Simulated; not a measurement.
# O3B2Bi, CAM-B3LYP: a self-consistent calculation at fixed positions

Program: an electronic-structure code (development build), plane waves with its own PAW datasets. The system is an isolated atom, molecule or cluster in a periodic box.

## Input

Lengths are in Å, energies in eV and positions fractional. Keys for the starting density, mixing and convergence are left out.

```yaml
crystal:
  lattice:
    - [11.561758, 0.0, 0.0]
    - [0.0, 10.474329, 0.0]
    - [0.0, 0.0, 12.175767]
  atoms:
    - { symbol: O, position: [0.419126942, 0.562194496, 0.49177101] }
    - { symbol: B, position: [0.451727297, 0.499588261, 0.573350726] }
    - { symbol: O, position: [0.543934912, 0.441642292, 0.592761199] }
    - { symbol: O, position: [0.365117617, 0.502466693, 0.65329481] }
    - { symbol: B, position: [0.634882383, 0.403023606, 0.523667755] }
    - { symbol: Bi, position: [0.495267136, 0.596976394, 0.34670519] }
kpoints:
  mp_grid: { grid: [1, 1, 1], shift: [0, 0, 0] }
magnetization:
  spin_polarized: true
scf:
  occupations: { method: fermi_dirac, width: 0.0867 }
hamiltonian:
  pseudopotentials: { kind: paw }
  xc: cam_b3lyp
basis:
  ecutwfc: 420
```

## Result

- Free energy: -14445.5901 eV per cell, -2407.5984 eV per atom (its zero depends on the PAW datasets)
- Energy extrapolated to zero smearing: -14445.5901 eV per cell
- Valence electrons: 39
- k-points at the start of the run: 1
- Spin: collinear
- Total spin moment of the cell: about 3.0 μB

Electrons near each atom are the smooth valence density's integral over a sphere (radii in Å: O 0.95, B 1.15, Bi 1.40). The spheres may overlap, only waves up to 11 Å⁻¹ are summed, and the values aren't ionic charges. The spin moments are the program's own, from other spheres that don't overlap.

| Atom | Electrons | Spin moment, μB |
|---|---|---|
| O 1 | 6.04 | 0.07 |
| B 2 | 6.45 | 0.00 |
| O 3 | 6.11 | 0.01 |
| O 4 | 5.54 | 0.59 |
| B 5 | 2.92 | 0.02 |
| Bi 6 | 12.81 | 0.13 |

Long-wave Fourier components of the smooth valence density, as its integral over the cell times exp(-iG·r), in electrons:

| h k l | d, Å | Re | Im |
|---|---|---|---|
| 0 0 1 | 12.176 | -27.7 | -2.07 |
| 1 0 0 | 11.562 | -33.2 | -4.94 |
| 0 1 0 | 10.474 | -33.3 | 6.56 |
| 1 0 1 | 8.384 | 25.9 | 6.63 |
| 1 0 -1 | 8.384 | 21.1 | -0.76 |
| 0 1 1 | 7.941 | 31.4 | -3.37 |
| 0 1 -1 | 7.941 | 16.2 | -3.43 |
| 1 1 0 | 7.763 | 31.4 | -1.57 |
| 1 -1 0 | 7.763 | 25.1 | 11.6 |
| 1 1 1 | 6.545 | -32.7 | -0.97 |
| 1 1 -1 | 6.545 | -13.3 | 1.90 |
| 1 -1 1 | 6.545 | -12.7 | -8.60 |
| 1 -1 -1 | 6.545 | -22.1 | -4.76 |
| 0 0 2 | 6.088 | 5.18 | -0.57 |

This state isn't known to be the ground state.
